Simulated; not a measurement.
# Ag5Sc, r2SCAN: a self-consistent calculation at fixed positions

Program: an electronic-structure code (development build), plane waves with its own PAW datasets. The cell is a known structure type with other elements put in, at an estimated volume, with no exact symmetry. It was generated, and needn't be a real material.

## Input

Lengths are in Å, energies in eV and positions fractional. Keys for the starting density, mixing and convergence are left out.

```yaml
crystal:
  lattice:
    - [2.69008196, 4.62237398, 0.04953624]
    - [-2.68029566, 4.61672388, 0.04566376]
    - [0.00309025, 0.04386037, 4.18094477]
  atoms:
    - { symbol: Ag, position: [0.334075, 0.338416, 0.016272] }
    - { symbol: Ag, position: [0.661355, 0.683451, 0.022731] }
    - { symbol: Ag, position: [0.522626, 0.508409, 0.526174] }
    - { symbol: Ag, position: [0.478658, 0.985579, 0.412388] }
    - { symbol: Ag, position: [0.021857, 0.48841, 0.521848] }
    - { symbol: Sc, position: [0.05852, 0.961279, 0.982015] }
kpoints:
  mp_grid: { grid: [4, 4, 4], shift: [0.5, 0.5, 0.0] }
magnetization:
  spin_polarized: false
scf:
  occupations: { method: gaussian, width: 0.1342 }
  lower_state_search: "off"
hamiltonian:
  pseudopotentials: { kind: paw }
  xc: r2scan
basis:
  ecutwfc: 500
```

## Result

- Free energy: -40156.8280 eV per cell, -6692.8047 eV per atom (its zero depends on the PAW datasets)
- Energy extrapolated to zero smearing: -40156.8152 eV per cell
- Valence electrons: 106
- k-points at the start of the run: 32
- Spin: not polarised

Electrons near each atom are the smooth valence density's integral over a sphere (radii in Å: Ag 1.40, Sc 1.40). The spheres may overlap, only waves up to 11 Å⁻¹ are summed, and the values aren't ionic charges.

| Atom | Electrons |
|---|---|
| Ag 1 | 18.53 |
| Ag 2 | 18.71 |
| Ag 3 | 18.48 |
| Ag 4 | 18.81 |
| Ag 5 | 18.43 |
| Sc 6 | 9.29 |

Long-wave Fourier components of the smooth valence density, as its integral over the cell times exp(-iG·r), in electrons:

| h k l | d, Å | Re | Im |
|---|---|---|---|
| 1 0 0 | 4.647 | -24.3 | -5.32 |
| 0 1 0 | 4.639 | -22.6 | 4.15 |
| 1 1 0 | 4.619 | -23.8 | -5.73 |
| 0 0 1 | 4.180 | -5.03 | -6.23 |
| 1 1 1 | 3.132 | 2.65 | 13.5 |
| 1 0 1 | 3.126 | 3.26 | 7.59 |
| 0 1 1 | 3.120 | 9.80 | -6.96 |
| 0 1 -1 | 3.091 | 7.70 | 10.1 |
| 1 0 -1 | 3.090 | 3.79 | -9.78 |
| 1 1 -1 | 3.068 | 5.55 | -5.15 |
| 1 -1 0 | 2.685 | 16.2 | -0.42 |
| 2 1 0 | 2.674 | 16.5 | 6.60 |
| 1 2 0 | 2.669 | 17.7 | -2.81 |
| 2 0 0 | 2.324 | 23.2 | -6.44 |

This state isn't known to be the ground state.
